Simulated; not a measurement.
# Sc3P6, PBE: a self-consistent calculation at fixed positions

Program: an electronic-structure code (development build), plane waves with its own PAW datasets. The system is an isolated atom, molecule or cluster in a periodic box.

## Input

Lengths are in Å, energies in eV and positions fractional. Keys for the starting density, mixing and convergence are left out.

```yaml
crystal:
  lattice:
    - [16.566858, 0.0, 0.0]
    - [0.0, 15.79661, 0.0]
    - [0.0, 0.0, 16.016566]
  atoms:
    - { symbol: Sc, position: [0.471770043, 0.500796429, 0.501043975] }
    - { symbol: P, position: [0.529652346, 0.341152227, 0.495723537] }
    - { symbol: P, position: [0.411668683, 0.658847773, 0.512460376] }
    - { symbol: Sc, position: [0.674709054, 0.400443094, 0.550666934] }
    - { symbol: P, position: [0.325290946, 0.44281812, 0.447494606] }
    - { symbol: P, position: [0.514400983, 0.526624962, 0.344118847] }
    - { symbol: Sc, position: [0.582804519, 0.366377077, 0.336467177] }
    - { symbol: P, position: [0.616121237, 0.561013717, 0.557638884] }
    - { symbol: P, position: [0.430698973, 0.479002377, 0.663532823] }
kpoints:
  mp_grid: { grid: [1, 1, 1], shift: [0.0, 0.0, 0.0] }
magnetization:
  spin_polarized: true
scf:
  occupations: { method: fermi_dirac }
hamiltonian:
  pseudopotentials: { kind: paw }
  xc: pbe
basis:
  ecutwfc: 420
```

## Result

- Free energy: -10928.8428 eV per cell, -1214.3159 eV per atom (its zero depends on the PAW datasets)
- Energy extrapolated to zero smearing: -10928.6823 eV per cell
- Valence electrons: 63
- k-points at the start of the run: 1
- Spin: collinear
- Total spin moment of the cell: about -1.4 μB

Electrons near each atom are the smooth valence density's integral over a sphere (radii in Å: Sc 1.40, P 1.39). The spheres may overlap, only waves up to 11 Å⁻¹ are summed, and the values aren't ionic charges. The spin moments are the program's own, from other spheres that don't overlap.

| Atom | Electrons | Spin moment, μB |
|---|---|---|
| Sc 1 | 9.55 | 0.01 |
| P 2 | 4.21 | 0.04 |
| P 3 | 3.85 | 1.11 |
| Sc 4 | 9.31 | -0.12 |
| P 5 | 3.85 | -1.05 |
| P 6 | 4.04 | 0.19 |
| Sc 7 | 9.30 | -0.15 |
| P 8 | 4.04 | 0.19 |
| P 9 | 3.85 | -0.98 |

Long-wave Fourier components of the smooth valence density, as its integral over the cell times exp(-iG·r), in electrons:

| h k l | d, Å | Re | Im |
|---|---|---|---|
| 1 0 0 | 16.567 | -48.8 | 8.15 |
| 0 0 1 | 16.017 | -50.4 | -5.09 |
| 0 1 0 | 15.797 | -50.3 | -13.3 |
| 1 0 1 | 11.515 | 39.7 | -0.57 |
| 1 0 -1 | 11.515 | 37.0 | -11.6 |
| 1 1 0 | 11.432 | 47.6 | 3.55 |
| 1 -1 0 | 11.432 | 30.3 | -14.5 |
| 0 1 1 | 11.247 | 35.2 | 12.3 |
| 0 1 -1 | 11.247 | 45.1 | 6.54 |
| 1 1 1 | 9.305 | -33.4 | -6.52 |
| 1 1 -1 | 9.305 | -41.4 | 3.29 |
| 1 -1 1 | 9.305 | -28.6 | 8.29 |
| 1 -1 -1 | 9.305 | -18.7 | 12.1 |
| 2 0 0 | 8.283 | 20.1 | -9.09 |

This state isn't known to be the ground state.
